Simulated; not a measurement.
# TaSe2Pb, PBE: a self-consistent calculation at fixed positions

Program: an electronic-structure code (development build), plane waves with its own PAW datasets. The cell is strained, with displaced atoms. It was generated, and needn't be a real material.

## Input

Lengths are in Å, energies in eV and positions fractional. Keys for the starting density, mixing and convergence are left out.

```yaml
crystal:
  lattice:
    - [3.460489, 0.079171, -0.082319]
    - [-1.661681, 2.757836, -0.004567]
    - [-0.223746, -0.143513, 9.57652]
  atoms:
    - { symbol: Ta, position: [0.318024, 0.705549, 0.508347] }
    - { symbol: Se, position: [0.992386, 0.998789, 0.304223] }
    - { symbol: Se, position: [0.998025, 0.977563, 0.674058] }
    - { symbol: Pb, position: [0.015969, 0.937019, 0.005561] }
kpoints:
  mp_grid: { grid: [6, 6, 2], shift: [0.0, 0.0, 0.0] }
magnetization:
  spin_polarized: false
scf:
  occupations: { method: fermi_dirac }
  lower_state_search: "off"
hamiltonian:
  pseudopotentials: { kind: paw }
  xc: pbe
basis:
  ecutwfc: 420
```

## Result

- Free energy: -32778.5689 eV per cell, -8194.6422 eV per atom (its zero depends on the PAW datasets)
- Energy extrapolated to zero smearing: -32778.5394 eV per cell
- Valence electrons: 59
- k-points at the start of the run: 40
- Spin: not polarised

Electrons near each atom are the smooth valence density's integral over a sphere (radii in Å: Ta 1.40, Se 1.40, Pb 1.40). The spheres may overlap, only waves up to 11 Å⁻¹ are summed, and the values aren't ionic charges.

| Atom | Electrons |
|---|---|
| Ta 1 | 11.32 |
| Se 2 | 15.09 |
| Se 3 | 15.37 |
| Pb 4 | 11.98 |

Long-wave Fourier components of the smooth valence density, as the integral over the cell of the density times exp(-iG·r), in electrons:

| h k l | d, Å | Re | Im |
|---|---|---|---|
| 0 0 1 | 9.565 | -11.2 | -0.66 |
| 0 0 2 | 4.783 | 1.82 | -4.25 |
| 0 0 3 | 3.188 | 22.0 | 4.65 |
| 1 0 0 | 3.001 | 26.4 | -6.07 |
| 1 0 -1 | 2.911 | 0.65 | 5.73 |
| 1 -1 0 | 2.880 | 22.6 | -0.29 |
| 1 0 1 | 2.819 | 1.78 | 3.69 |
| 0 1 0 | 2.794 | 25.3 | 9.92 |
| 1 -1 -1 | 2.775 | 1.12 | -5.50 |
| 1 -1 1 | 2.740 | 3.49 | -7.49 |
| 0 1 -1 | 2.704 | 1.10 | -2.72 |
| 0 1 1 | 2.661 | -1.76 | -4.42 |
| 1 0 -2 | 2.609 | -8.51 | -3.95 |
| 1 -1 -2 | 2.492 | -10.4 | 2.45 |

This state isn't known to be the ground state.
